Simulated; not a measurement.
# Br8PdSi2, PBE: a self-consistent calculation at fixed positions

Program: an electronic-structure code (development build), plane waves with its own PAW datasets. The cell is a known structure type with other elements put in, then strained and with its atoms displaced. It was generated, and needn't be a real material.

## Input

Lengths are in Å, energies in eV and positions fractional. Keys for the starting density, mixing and convergence are left out.

```yaml
crystal:
  lattice:
    - [6.439683, 4.067135, 0.011977]
    - [6.448892, -4.081582, 0.00337]
    - [0.563308, -0.008307, -7.313239]
  atoms:
    - { symbol: Br, position: [0.328586, 0.90235, 0.860042] }
    - { symbol: Br, position: [0.093016, 0.660825, 0.161774] }
    - { symbol: Br, position: [0.644584, 0.121758, 0.137954] }
    - { symbol: Br, position: [0.889554, 0.325785, 0.852087] }
    - { symbol: Br, position: [0.41214, 0.36284, 0.705739] }
    - { symbol: Br, position: [0.608765, 0.598484, 0.303718] }
    - { symbol: Pd, position: [0.003398, 0.007336, 0.983176] }
    - { symbol: Br, position: [0.175173, 0.142328, 0.399186] }
    - { symbol: Br, position: [0.823756, 0.829057, 0.651479] }
    - { symbol: Si, position: [0.195488, 0.220096, 0.672039] }
    - { symbol: Si, position: [0.792421, 0.758947, 0.316502] }
kpoints:
  mp_grid: { grid: [3, 3, 3], shift: [0.5, 0.5, 0.0] }
magnetization:
  spin_polarized: false
scf:
  occupations: { method: fermi_dirac }
  lower_state_search: "off"
hamiltonian:
  pseudopotentials: { kind: paw }
  xc: pbe
basis:
  ecutwfc: 420
```

## Result

- Free energy: -30513.6688 eV per cell, -2773.9699 eV per atom (its zero depends on the PAW datasets)
- Energy extrapolated to zero smearing: -30513.5307 eV per cell
- Valence electrons: 82
- k-points at the start of the run: 14
- Spin: not polarised

Electrons near each atom are the smooth valence density's integral over a sphere (radii in Å: Br 1.40, Pd 1.40, Si 1.40). The spheres may overlap, only waves up to 11 Å⁻¹ are summed, and the values aren't ionic charges.

| Atom | Electrons |
|---|---|
| Br 1 | 6.10 |
| Br 2 | 6.08 |
| Br 3 | 5.97 |
| Br 4 | 6.13 |
| Br 5 | 6.01 |
| Br 6 | 6.09 |
| Pd 7 | 17.29 |
| Br 8 | 6.13 |
| Br 9 | 5.97 |
| Si 10 | 3.34 |
| Si 11 | 3.15 |

Long-wave Fourier components of the smooth valence density, as its integral over the cell times exp(-iG·r), in electrons:

| h k l | d, Å | Re | Im |
|---|---|---|---|
| 0 0 1 | 7.314 | 16.2 | 2.92 |
| 0 1 0 | 6.888 | 18.3 | -2.06 |
| 1 0 0 | 6.875 | 16.9 | 0.48 |
| 1 1 0 | 6.426 | 10.4 | -1.64 |
| 0 1 1 | 5.124 | 22.5 | 2.73 |
| 1 0 1 | 5.109 | 19.7 | 2.54 |
| 1 1 1 | 5.019 | 23.1 | 1.51 |
| 1 0 -1 | 4.915 | 10.0 | -1.27 |
| 0 1 -1 | 4.912 | 8.49 | -4.32 |
| 1 1 -1 | 4.656 | 18.1 | -0.55 |
| 1 -1 0 | 4.074 | 18.4 | -3.44 |
| 1 2 0 | 3.795 | 6.58 | -3.95 |
| 2 1 0 | 3.789 | 5.16 | -2.20 |
| 0 0 2 | 3.657 | 0.78 | 3.15 |

This state isn't known to be the ground state.
